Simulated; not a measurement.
# CRh2B2Ce, a composed functional +U: a self-consistent calculation at fixed positions

Program: an electronic-structure code (development build), plane waves with its own PAW datasets. The cell is strained, with displaced atoms. It was generated, and needn't be a real material.

## Input

Lengths are in Å, energies in eV and positions fractional. Keys for the starting density, mixing and convergence are left out.

```yaml
crystal:
  lattice:
    - [-0.04495, 4.008314, 0.01053]
    - [3.869547, -0.04495, -0.068384]
    - [2.002837, 1.967741, -5.059731]
  atoms:
    - { symbol: C, position: [0.018879, 0.982796, 0.013202] }
    - { symbol: Rh, position: [0.741702, 0.219194, 0.511495] }
    - { symbol: Rh, position: [0.265757, 0.75667, 0.502578] }
    - { symbol: B, position: [0.155442, 0.14403, 0.71012] }
    - { symbol: B, position: [0.883133, 0.876758, 0.283273] }
    - { symbol: Ce, position: [0.515585, 0.556516, 0.997767] }
kpoints:
  mp_grid: { grid: [5, 5, 4], shift: [0.5, 0.5, 0.5] }
magnetization:
  spin_polarized: false
scf:
  occupations: { method: fermi_dirac }
hamiltonian:
  pseudopotentials: { kind: paw }
  xc: { exchange: r2scan, correlation: pbesol }
  hubbard:
    projectors: all-electron-ortho-atomic
    sites: [{ species: Ce, l: f, u_eff: 6.98 }]
basis:
  ecutwfc: 500
```

## Result

- Free energy: -20014.2680 eV per cell, -3335.7113 eV per atom (its zero depends on the PAW datasets)
- Energy extrapolated to zero smearing: -20014.2080 eV per cell
- Valence electrons: 56
- k-points at the start of the run: 50
- Spin: not polarised

Electrons near each atom are the smooth valence density's integral over a sphere (radii in Å: C 1.06, Rh 1.40, B 1.15, Ce 1.40). The spheres may overlap, only waves up to 11 Å⁻¹ are summed, and the values aren't ionic charges.

| Atom | Electrons |
|---|---|
| C 1 | 4.36 |
| Rh 2 | 16.61 |
| Rh 3 | 16.59 |
| B 4 | 3.34 |
| B 5 | 3.60 |
| Ce 6 | 9.23 |

Eigenvalues of the Hubbard occupation matrices (for one spin):

- Ce 6 4f: 0.01 0.01 0.01 0.01 0.01 0.02 0.35

Long-wave Fourier components of the smooth valence density, as its integral over the cell times exp(-iG·r), in electrons:

| h k l | d, Å | Re | Im |
|---|---|---|---|
| 0 0 1 | 5.028 | -18.2 | 1.09 |
| 1 0 0 | 3.729 | -2.70 | 0.01 |
| 1 0 1 | 3.717 | 0.09 | -0.39 |
| 0 1 1 | 3.653 | -2.92 | 1.93 |
| 0 1 0 | 3.567 | 2.63 | 2.45 |
| 1 -1 0 | 2.815 | -11.6 | 2.41 |
| 1 1 1 | 2.752 | -11.6 | -2.45 |
| 0 1 2 | 2.579 | -1.84 | 0.93 |
| 1 0 -1 | 2.577 | -1.05 | 0.63 |
| 1 0 2 | 2.565 | -3.48 | -0.22 |
| 0 0 2 | 2.514 | 21.2 | -1.99 |
| 0 1 -1 | 2.490 | -5.12 | 1.34 |
| 1 -1 -1 | 2.487 | 22.3 | -0.46 |
| 1 1 2 | 2.437 | 21.1 | -2.07 |

This state isn't known to be the ground state.
